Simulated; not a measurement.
# HgTl2I6, r2SCAN: a self-consistent calculation at fixed positions

Program: an electronic-structure code (development build), plane waves with its own PAW datasets. The cell is a known structure type with other elements put in, at an estimated volume. It was generated, and needn't be a real material.

## Input

Lengths are in Å, energies in eV and positions fractional. Keys for the starting density, mixing and convergence are left out.

```yaml
crystal:
  lattice:
    - [0.0, 5.626873, 5.626873]
    - [5.626873, 0.0, 5.626873]
    - [5.626873, 5.626873, 0.0]
  atoms:
    - { symbol: Hg, position: [0.0, 0.0, 0.0] }
    - { symbol: Tl, position: [0.25, 0.25, 0.25] }
    - { symbol: Tl, position: [0.75, 0.75, 0.75] }
    - { symbol: I, position: [0.755, 0.245, 0.245] }
    - { symbol: I, position: [0.245, 0.755, 0.245] }
    - { symbol: I, position: [0.245, 0.755, 0.755] }
    - { symbol: I, position: [0.755, 0.245, 0.755] }
    - { symbol: I, position: [0.245, 0.245, 0.755] }
    - { symbol: I, position: [0.755, 0.755, 0.245] }
kpoints:
  mp_grid: { grid: [3, 3, 3], shift: [0.0, 0.0, 0.0] }
magnetization:
  spin_polarized: false
scf:
  occupations: { method: gaussian, width: 0.0142 }
  lower_state_search: "off"
hamiltonian:
  pseudopotentials: { kind: paw }
  xc: r2scan
basis:
  ecutwfc: 500
```

## Result

- Free energy: -81915.2877 eV per cell, -9101.6986 eV per atom (its zero depends on the PAW datasets)
- Energy extrapolated to zero smearing: -81915.2857 eV per cell
- Valence electrons: 148
- k-points at the start of the run: 4
- Spin: not polarised

Electrons near each atom are the smooth valence density's integral over a sphere (radii in Å: Hg 1.40, Tl 1.40, I 1.40). The spheres may overlap, only waves up to 11 Å⁻¹ are summed, and the values aren't ionic charges.

| Atom | Electrons |
|---|---|
| Hg 1 | 18.72 |
| Tl 2 | 11.07 |
| Tl 3 | 11.07 |
| I 4 | 15.07 |
| I 5 | 15.07 |
| I 6 | 15.07 |
| I 7 | 15.07 |
| I 8 | 15.07 |
| I 9 | 15.07 |

Long-wave Fourier components of the smooth valence density, as its integral over the cell times exp(-iG·r), in electrons:

| h k l | d, Å | Re | Im |
|---|---|---|---|
| 0 0 1 | 6.497 | 20.6 | 0.00 |
| 0 1 0 | 6.497 | 20.6 | 0.00 |
| 1 0 0 | 6.497 | 20.6 | 0.00 |
| 1 1 1 | 6.497 | 20.6 | 0.00 |
| 0 1 1 | 5.627 | 25.0 | 0.00 |
| 1 0 1 | 5.627 | 25.0 | 0.00 |
| 1 1 0 | 5.627 | 25.0 | 0.00 |
| 0 1 -1 | 3.979 | 7.61 | 0.00 |
| 1 0 -1 | 3.979 | 7.61 | 0.00 |
| 1 1 2 | 3.979 | 7.61 | 0.00 |
| 1 2 1 | 3.979 | 7.61 | 0.00 |
| 1 -1 0 | 3.979 | 7.61 | 0.00 |
| 2 1 1 | 3.979 | 7.61 | 0.00 |
| 0 1 2 | 3.393 | 13.0 | 0.00 |

This state isn't known to be the ground state.
